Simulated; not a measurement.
# V4Na4F8O8, a composed functional: a self-consistent calculation at fixed positions

Program: an electronic-structure code (development build), plane waves with its own PAW datasets. The cell is disordered. It was generated, and needn't be a real material.

## Input

Lengths are in Å, energies in eV and positions fractional. Keys for the starting density, mixing and convergence are left out.

```yaml
crystal:
  lattice:
    - [6.781008, 0.461186, -0.716127]
    - [-0.053202, 6.183952, 0.061253]
    - [1.674725, 0.07521, 7.625668]
  atoms:
    - { symbol: V, position: [0.464614, 0.244581, 0.32251] }
    - { symbol: V, position: [0.49524, 0.623269, 0.819947] }
    - { symbol: V, position: [0.670541, 0.844518, 0.161163] }
    - { symbol: V, position: [0.320544, 0.024535, 0.998719] }
    - { symbol: Na, position: [0.950962, 0.490714, 0.60286] }
    - { symbol: Na, position: [0.212792, 0.653568, 0.260441] }
    - { symbol: Na, position: [0.863731, 0.35221, 0.109955] }
    - { symbol: Na, position: [0.697983, 0.933661, 0.549329] }
    - { symbol: F, position: [0.433661, 0.151346, 0.718679] }
    - { symbol: F, position: [0.512936, 0.667439, 0.406254] }
    - { symbol: F, position: [0.97221, 0.111721, 0.359527] }
    - { symbol: F, position: [0.321926, 0.683469, 0.572397] }
    - { symbol: F, position: [0.811862, 0.654923, 0.904345] }
    - { symbol: F, position: [0.055007, 0.864984, 0.499775] }
    - { symbol: F, position: [0.264117, 0.269542, 0.592834] }
    - { symbol: F, position: [0.289277, 0.923052, 0.6887] }
    - { symbol: O, position: [0.714194, 0.234499, 0.761715] }
    - { symbol: O, position: [0.142263, 0.259715, 0.808575] }
    - { symbol: O, position: [0.98842, 0.724662, 0.038371] }
    - { symbol: O, position: [0.283199, 0.406637, 0.006752] }
    - { symbol: O, position: [0.563264, 0.357314, 0.59613] }
    - { symbol: O, position: [0.084405, 0.853477, 0.837439] }
    - { symbol: O, position: [0.107334, 0.544767, 0.875304] }
    - { symbol: O, position: [0.00331, 0.972797, 0.159578] }
kpoints:
  mp_grid: { grid: [3, 3, 3], shift: [0.0, 0.5, 0.5] }
magnetization:
  spin_polarized: false
scf:
  occupations: { method: fermi_dirac, width: 0.0553 }
  lower_state_search: "off"
hamiltonian:
  pseudopotentials: { kind: paw }
  xc: { exchange: r2scan, correlation: pbesol }
basis:
  ecutwfc: 500
```

## Result

- Free energy: -28642.9668 eV per cell, -1193.4569 eV per atom (its zero depends on the PAW datasets)
- Energy extrapolated to zero smearing: -28642.8662 eV per cell
- Valence electrons: 192
- k-points at the start of the run: 14
- Spin: not polarised

Electrons near each atom are the smooth valence density's integral over a sphere (radii in Å: V 1.40, Na 1.40, F 0.96, O 0.95). The spheres may overlap, only waves up to 11 Å⁻¹ are summed, and the values aren't ionic charges.

| Atom | Electrons |
|---|---|
| V 1 | 11.44 |
| V 2 | 11.36 |
| V 3 | 11.51 |
| V 4 | 11.48 |
| Na 5 | 8.20 |
| Na 6 | 8.29 |
| Na 7 | 8.22 |
| Na 8 | 8.24 |
| F 9 | 6.67 |
| F 10 | 6.68 |
| F 11 | 6.62 |
| F 12 | 6.66 |
| F 13 | 6.72 |
| F 14 | 6.67 |
| F 15 | 6.66 |
| F 16 | 6.61 |
| O 17 | 5.33 |
| O 18 | 5.33 |
| O 19 | 5.48 |
| O 20 | 5.42 |
| O 21 | 5.38 |
| O 22 | 5.30 |
| O 23 | 5.34 |
| O 24 | 5.41 |

Long-wave Fourier components of the smooth valence density, as its integral over the cell times exp(-iG·r), in electrons:

| h k l | d, Å | Re | Im |
|---|---|---|---|
| 0 0 1 | 7.759 | 1.63 | 15.3 |
| 1 0 0 | 6.781 | -6.64 | -19.3 |
| 0 1 0 | 6.174 | 3.37 | 10.0 |
| 1 0 1 | 5.410 | 25.1 | -5.49 |
| 0 1 1 | 4.857 | 0.26 | -3.41 |
| 1 0 -1 | 4.848 | -0.43 | 5.75 |
| 0 1 -1 | 4.805 | -6.30 | 18.1 |
| 1 1 0 | 4.699 | -3.37 | 5.94 |
| 1 -1 0 | 4.442 | 3.73 | -8.87 |
| 1 1 1 | 4.179 | -5.91 | -15.9 |
| 1 -1 1 | 3.967 | 12.2 | -13.6 |
| 0 0 2 | 3.880 | -0.40 | -9.27 |
| 1 1 -1 | 3.876 | -26.3 | -2.86 |
| 1 -1 -1 | 3.753 | -13.1 | -1.91 |

This state isn't known to be the ground state.
